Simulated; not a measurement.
# CoO, PBE: a self-consistent calculation at fixed positions

Program: an electronic-structure code (development build), plane waves with its own PAW datasets. The cell is a known structure type with other elements put in, at an estimated volume. It was generated, and needn't be a real material.

## Input

Lengths are in Å, energies in eV and positions fractional. Keys for the starting density, mixing and convergence are left out.

```yaml
crystal:
  lattice:
    - [0.0, 2.22131186, 2.22131186]
    - [2.22131186, 0.0, 2.22131186]
    - [2.22131186, 2.22131186, 0.0]
  atoms:
    - { symbol: Co, position: [0.0, 0.0, 0.0], spin: 3.0 }
    - { symbol: O, position: [0.25, 0.25, 0.25] }
kpoints:
  mp_grid: { grid: [7, 7, 7], shift: [0.0, 0.0, 0.0] }
magnetization:
  spin_polarized: true
scf:
  occupations: { method: fermi_dirac, width: 0.015 }
hamiltonian:
  pseudopotentials: { kind: paw }
  xc: pbe
basis:
  ecutwfc: 420
```

## Result

- Free energy: -5692.4168 eV per cell, -2846.2084 eV per atom (its zero depends on the PAW datasets)
- Energy extrapolated to zero smearing: -5692.4159 eV per cell
- Valence electrons: 23
- k-points at the start of the run: 20
- Spin: collinear
- Total spin moment of the cell: about 2.7 μB

Electrons near each atom are the smooth valence density's integral over a sphere (radii in Å: Co 1.39, O 0.95). The spheres may overlap, only waves up to 11 Å⁻¹ are summed, and the values aren't ionic charges. The spin moments are the program's own, from other spheres that don't overlap.

| Atom | Electrons | Spin moment, μB |
|---|---|---|
| Co 1 | 17.21 | 2.19 |
| O 2 | 5.74 | 0.30 |

Long-wave Fourier components of the smooth valence density, as its integral over the cell times exp(-iG·r), in electrons:

| h k l | d, Å | Re | Im |
|---|---|---|---|
| 0 0 1 | 2.565 | 11.5 | -3.97 |
| 0 1 0 | 2.565 | 11.5 | -3.97 |
| 1 0 0 | 2.565 | 11.5 | -3.97 |
| 1 1 1 | 2.565 | 11.5 | 3.97 |
| 0 1 1 | 2.221 | 7.02 | 0.00 |
| 1 0 1 | 2.221 | 7.02 | 0.00 |
| 1 1 0 | 2.221 | 7.02 | 0.00 |
| 0 1 -1 | 1.571 | 9.51 | 0.00 |
| 1 0 -1 | 1.571 | 9.51 | 0.00 |
| 1 1 2 | 1.571 | 9.51 | 0.00 |
| 1 2 1 | 1.571 | 9.51 | 0.00 |
| 1 -1 0 | 1.571 | 9.51 | 0.00 |
| 2 1 1 | 1.571 | 9.51 | 0.00 |
| 0 1 2 | 1.339 | 6.11 | 1.33 |

This state isn't known to be the ground state.
